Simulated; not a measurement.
# Mg2Si2O6, r2SCAN: a self-consistent calculation at fixed positions

Program: an electronic-structure code (development build), plane waves with its own PAW datasets. The cell is a known structure type with other elements put in, at an estimated volume. It was generated, and needn't be a real material.

## Input

Lengths are in Å, energies in eV and positions fractional. Keys for the starting density, mixing and convergence are left out.

```yaml
crystal:
  lattice:
    - [2.471841, 4.281352, 0.0]
    - [-2.471841, 4.281352, 0.0]
    - [0.0, -2.854231, 5.34116]
  atoms:
    - { symbol: Mg, position: [0.0, 0.0, 0.0] }
    - { symbol: Mg, position: [0.5, 0.5, 0.5] }
    - { symbol: Si, position: [0.25, 0.25, 0.75] }
    - { symbol: Si, position: [0.75, 0.75, 0.25] }
    - { symbol: O, position: [0.529, 0.971, 0.75] }
    - { symbol: O, position: [0.25, 0.529, 0.75] }
    - { symbol: O, position: [0.971, 0.25, 0.75] }
    - { symbol: O, position: [0.471, 0.029, 0.25] }
    - { symbol: O, position: [0.75, 0.471, 0.25] }
    - { symbol: O, position: [0.029, 0.75, 0.25] }
kpoints:
  mp_grid: { grid: [4, 4, 4], shift: [0.0, 0.0, 0.0] }
magnetization:
  spin_polarized: false
scf:
  occupations: { method: gaussian, width: 0.013 }
  lower_state_search: "off"
hamiltonian:
  pseudopotentials: { kind: paw }
  xc: r2scan
basis:
  ecutwfc: 500
```

## Result

- Free energy: -8546.2044 eV per cell, -854.6204 eV per atom (its zero depends on the PAW datasets)
- Energy extrapolated to zero smearing: -8546.2044 eV per cell
- Valence electrons: 64
- k-points at the start of the run: 13
- Spin: not polarised

Electrons near each atom are the smooth valence density's integral over a sphere (radii in Å: Mg 1.40, Si 1.40, O 0.95). The spheres may overlap, only waves up to 11 Å⁻¹ are summed, and the values aren't ionic charges.

| Atom | Electrons |
|---|---|
| Mg 1 | 8.95 |
| Mg 2 | 8.95 |
| Si 3 | 10.31 |
| Si 4 | 10.31 |
| O 5 | 6.07 |
| O 6 | 6.07 |
| O 7 | 6.07 |
| O 8 | 6.07 |
| O 9 | 6.07 |
| O 10 | 6.07 |

Long-wave Fourier components of the smooth valence density, as the integral over the cell of the density times exp(-iG·r), in electrons:

| h k l | d, Å | Re | Im |
|---|---|---|---|
| 1 1 0 | 3.776 | 5.68 | 0.00 |
| 0 1 -1 | 3.776 | 5.68 | 0.00 |
| 1 0 -1 | 3.776 | 5.68 | 0.00 |
| 0 1 1 | 2.925 | 21.6 | 0.00 |
| 1 1 -2 | 2.925 | 21.6 | 0.00 |
| 1 0 1 | 2.925 | 21.6 | 0.00 |
| 0 0 2 | 2.671 | -13.9 | 0.00 |
| 1 2 -1 | 2.472 | 3.43 | 0.00 |
| 1 -1 0 | 2.472 | 3.43 | 0.00 |
| 2 1 -1 | 2.472 | 3.43 | 0.00 |
| 1 2 0 | 2.243 | -16.7 | 0.00 |
| 1 2 -2 | 2.243 | 16.7 | 0.00 |
| 2 1 0 | 2.243 | 16.7 | 0.00 |
| 2 1 -2 | 2.243 | -16.7 | 0.00 |

This state isn't known to be the ground state.
